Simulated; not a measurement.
# Se8PbMo6, r2SCAN: a self-consistent calculation at fixed positions

Program: an electronic-structure code (development build), plane waves with its own PAW datasets. The cell is a known structure type with other elements put in, then strained and with its atoms displaced. It was generated, and needn't be a real material.

## Input

Lengths are in Å, energies in eV and positions fractional. Keys for the starting density, mixing and convergence are left out.

```yaml
crystal:
  lattice:
    - [4.776965, 2.787242, 3.962611]
    - [-4.772835, 2.766357, 3.97217]
    - [-0.016022, -5.515716, 3.941009]
  atoms:
    - { symbol: Se, position: [0.232106, 0.246251, 0.256547] }
    - { symbol: Se, position: [0.758095, 0.757905, 0.759046] }
    - { symbol: Se, position: [0.378996, 0.125657, 0.731417] }
    - { symbol: Se, position: [0.739093, 0.375012, 0.117351] }
    - { symbol: Se, position: [0.127277, 0.740029, 0.380392] }
    - { symbol: Se, position: [0.613644, 0.883915, 0.259856] }
    - { symbol: Se, position: [0.265103, 0.615639, 0.876279] }
    - { symbol: Se, position: [0.877817, 0.246934, 0.616421] }
    - { symbol: Pb, position: [0.99711, 0.006748, 0.992054] }
    - { symbol: Mo, position: [0.223308, 0.415616, 0.558265] }
    - { symbol: Mo, position: [0.552971, 0.22442, 0.407836] }
    - { symbol: Mo, position: [0.415588, 0.566793, 0.226545] }
    - { symbol: Mo, position: [0.770245, 0.580193, 0.439438] }
    - { symbol: Mo, position: [0.437757, 0.786917, 0.579281] }
    - { symbol: Mo, position: [0.580711, 0.435932, 0.773813] }
kpoints:
  mp_grid: { grid: [3, 3, 3], shift: [0.0, 0.0, 0.5] }
magnetization:
  spin_polarized: false
scf:
  occupations: { method: fermi_dirac }
  lower_state_search: "off"
hamiltonian:
  pseudopotentials: { kind: paw }
  xc: r2scan
basis:
  ecutwfc: 500
```

## Result

- Free energy: -85559.6258 eV per cell, -5703.9751 eV per atom (its zero depends on the PAW datasets)
- Energy extrapolated to zero smearing: -85559.4861 eV per cell
- Valence electrons: 226
- k-points at the start of the run: 14
- Spin: not polarised

Electrons near each atom are the smooth valence density's integral over a sphere (radii in Å: Se 1.40, Pb 1.40, Mo 1.40). The spheres may overlap, only waves up to 11 Å⁻¹ are summed, and the values aren't ionic charges.

| Atom | Electrons |
|---|---|
| Se 1 | 15.42 |
| Se 2 | 15.31 |
| Se 3 | 15.31 |
| Se 4 | 15.23 |
| Se 5 | 15.27 |
| Se 6 | 15.27 |
| Se 7 | 15.25 |
| Se 8 | 15.19 |
| Pb 9 | 11.83 |
| Mo 10 | 12.91 |
| Mo 11 | 12.88 |
| Mo 12 | 12.82 |
| Mo 13 | 12.74 |
| Mo 14 | 12.82 |
| Mo 15 | 12.80 |

Long-wave Fourier components of the smooth valence density, as the integral over the cell of the density times exp(-iG·r), in electrons:

| h k l | d, Å | Re | Im |
|---|---|---|---|
| 1 0 0 | 6.803 | -29.7 | -1.35 |
| 0 1 0 | 6.797 | -26.8 | -2.07 |
| 0 0 1 | 6.779 | -31.0 | -0.30 |
| 1 1 0 | 4.842 | 7.19 | -0.14 |
| 0 1 1 | 4.824 | 4.53 | 1.65 |
| 1 0 1 | 4.810 | 6.03 | 3.99 |
| 1 0 -1 | 4.793 | 10.4 | 2.38 |
| 0 1 -1 | 4.775 | 7.35 | 0.23 |
| 1 -1 0 | 4.775 | 8.60 | 3.13 |
| 1 1 1 | 3.958 | 26.6 | 0.86 |
| 1 1 -1 | 3.922 | 19.5 | -0.04 |
| 1 -1 -1 | 3.912 | 14.0 | -2.32 |
| 1 -1 1 | 3.895 | 16.3 | 3.66 |
| 2 0 0 | 3.401 | -30.3 | -0.12 |

This state isn't known to be the ground state.
